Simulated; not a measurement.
# Na4Ag2As2, PBE: a self-consistent calculation at fixed positions

Program: an electronic-structure code (development build), plane waves with its own PAW datasets. The cell is strained, with displaced atoms. It was generated, and needn't be a real material.

## Input

Lengths are in Å, energies in eV and positions fractional. Keys for the starting density, mixing and convergence are left out.

```yaml
crystal:
  lattice:
    - [4.418275, 3.676746, 0.011792]
    - [4.414639, -3.672403, -0.007851]
    - [-0.002506, -0.014919, -5.645409]
  atoms:
    - { symbol: Na, position: [0.69894, 0.957501, 0.695415] }
    - { symbol: Na, position: [0.309012, 0.032662, 0.232856] }
    - { symbol: Na, position: [0.97159, 0.67069, 0.265283] }
    - { symbol: Na, position: [0.072526, 0.310168, 0.779841] }
    - { symbol: Ag, position: [0.517796, 0.514477, 0.985502] }
    - { symbol: Ag, position: [0.523853, 0.481242, 0.506759] }
    - { symbol: As, position: [0.215477, 0.781035, 0.739811] }
    - { symbol: As, position: [0.791879, 0.218921, 0.258513] }
kpoints:
  mp_grid: { grid: [3, 3, 3], shift: [0.5, 0.0, 0.0] }
magnetization:
  spin_polarized: false
scf:
  occupations: { method: fermi_dirac }
  lower_state_search: "off"
hamiltonian:
  pseudopotentials: { kind: paw }
  xc: pbe
basis:
  ecutwfc: 420
```

## Result

- Free energy: -30841.8860 eV per cell, -3855.2358 eV per atom (its zero depends on the PAW datasets)
- Energy extrapolated to zero smearing: -30841.8846 eV per cell
- Valence electrons: 104
- k-points at the start of the run: 14
- Spin: not polarised

Electrons near each atom are the smooth valence density's integral over a sphere (radii in Å: Na 1.40, Ag 1.40, As 1.40). The spheres may overlap, only waves up to 11 Å⁻¹ are summed, and the values aren't ionic charges.

| Atom | Electrons |
|---|---|
| Na 1 | 8.28 |
| Na 2 | 8.26 |
| Na 3 | 8.27 |
| Na 4 | 8.27 |
| Ag 5 | 18.14 |
| Ag 6 | 18.20 |
| As 7 | 14.07 |
| As 8 | 14.12 |

Long-wave Fourier components of the smooth valence density, as the integral over the cell of the density times exp(-iG·r), in electrons:

| h k l | d, Å | Re | Im |
|---|---|---|---|
| 1 0 0 | 5.652 | -17.2 | 2.26 |
| 0 1 0 | 5.647 | -19.4 | -0.37 |
| 0 0 1 | 5.645 | -2.73 | 1.71 |
| 1 1 0 | 4.417 | 36.8 | -3.44 |
| 1 0 -1 | 4.004 | -13.2 | -1.48 |
| 0 1 1 | 3.999 | -15.5 | -1.35 |
| 0 1 -1 | 3.985 | 11.4 | 1.93 |
| 1 0 1 | 3.985 | 14.5 | -7.00 |
| 1 -1 0 | 3.675 | 4.09 | -3.19 |
| 1 1 -1 | 3.480 | 0.73 | -7.55 |
| 1 1 1 | 3.477 | -3.24 | -5.07 |
| 1 -1 -1 | 3.087 | 18.8 | -2.82 |
| 1 -1 1 | 3.072 | -15.1 | 6.91 |
| 2 0 0 | 2.826 | 6.35 | -7.82 |

This state isn't known to be the ground state.
